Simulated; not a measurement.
# Cl7Zn2Cs3, a composed functional: a self-consistent calculation at fixed positions

Program: an electronic-structure code (development build), plane waves with its own PAW datasets. The cell is a known structure type with other elements put in, then strained and with its atoms displaced. It was generated, and needn't be a real material.

## Input

Lengths are in Å, energies in eV and positions fractional. Keys for the starting density, mixing and convergence are left out.

```yaml
crystal:
  lattice:
    - [-0.002926, 4.856922, -0.002526]
    - [4.839215, -0.002926, -0.016506]
    - [2.461127, 2.433575, -12.754574]
  atoms:
    - { symbol: Cl, position: [0.492913, 0.505961, 0.993931] }
    - { symbol: Cl, position: [0.596329, 0.084243, 0.803525] }
    - { symbol: Cl, position: [0.130935, 0.622824, 0.806382] }
    - { symbol: Cl, position: [0.399259, 0.921622, 0.196963] }
    - { symbol: Cl, position: [0.912941, 0.398322, 0.198198] }
    - { symbol: Zn, position: [0.427342, 0.376723, 0.186694] }
    - { symbol: Zn, position: [0.578869, 0.594396, 0.801218] }
    - { symbol: Cs, position: [0.198106, 0.192198, 0.618838] }
    - { symbol: Cs, position: [0.822635, 0.817542, 0.390112] }
    - { symbol: Cl, position: [0.316181, 0.313414, 0.381499] }
    - { symbol: Cl, position: [0.686332, 0.679217, 0.61848] }
    - { symbol: Cs, position: [0.012158, 0.997886, 0.000759] }
kpoints:
  mp_grid: { grid: [4, 4, 2], shift: [0.5, 0.0, 0.5] }
magnetization:
  spin_polarized: false
scf:
  occupations: { method: fermi_dirac, width: 0.089 }
  lower_state_search: "off"
hamiltonian:
  pseudopotentials: { kind: paw }
  xc: { exchange: { rpw86: 0.31, pbe: 0.69 }, correlation: vwn5 }
basis:
  ecutwfc: 420
```

## Result

- Free energy: -31713.6082 eV per cell, -2642.8007 eV per atom (its zero depends on the PAW datasets)
- Energy extrapolated to zero smearing: -31713.6082 eV per cell
- Valence electrons: 100
- k-points at the start of the run: 16
- Spin: not polarised

Electrons near each atom are the smooth valence density's integral over a sphere (radii in Å: Cl 1.28, Zn 1.40, Cs 1.40). The spheres may overlap, only waves up to 11 Å⁻¹ are summed, and the values aren't ionic charges.

| Atom | Electrons |
|---|---|
| Cl 1 | 6.33 |
| Cl 2 | 6.35 |
| Cl 3 | 6.38 |
| Cl 4 | 6.36 |
| Cl 5 | 6.33 |
| Zn 6 | 11.27 |
| Zn 7 | 11.39 |
| Cs 8 | 6.74 |
| Cs 9 | 6.75 |
| Cl 10 | 6.31 |
| Cl 11 | 6.34 |
| Cs 12 | 6.74 |

Long-wave Fourier components of the smooth valence density, as its integral over the cell times exp(-iG·r), in electrons:

| h k l | d, Å | Re | Im |
|---|---|---|---|
| 0 0 1 | 12.745 | 9.77 | 0.80 |
| 0 0 2 | 6.372 | -19.5 | -0.59 |
| 1 0 1 | 4.772 | -14.3 | -3.00 |
| 1 0 0 | 4.770 | -18.2 | -1.86 |
| 0 1 1 | 4.760 | -18.1 | -1.88 |
| 0 1 0 | 4.748 | -14.2 | -1.03 |
| 0 0 3 | 4.248 | -12.1 | -1.54 |
| 1 0 2 | 4.218 | 8.19 | 0.69 |
| 0 1 2 | 4.217 | 1.39 | 1.21 |
| 1 0 -1 | 4.215 | 1.91 | 0.23 |
| 0 1 -1 | 4.193 | 8.30 | 0.89 |
| 0 1 3 | 3.522 | 16.1 | 1.48 |
| 1 0 3 | 3.518 | 17.0 | 1.22 |
| 1 0 -2 | 3.515 | 16.4 | -0.70 |

This state isn't known to be the ground state.
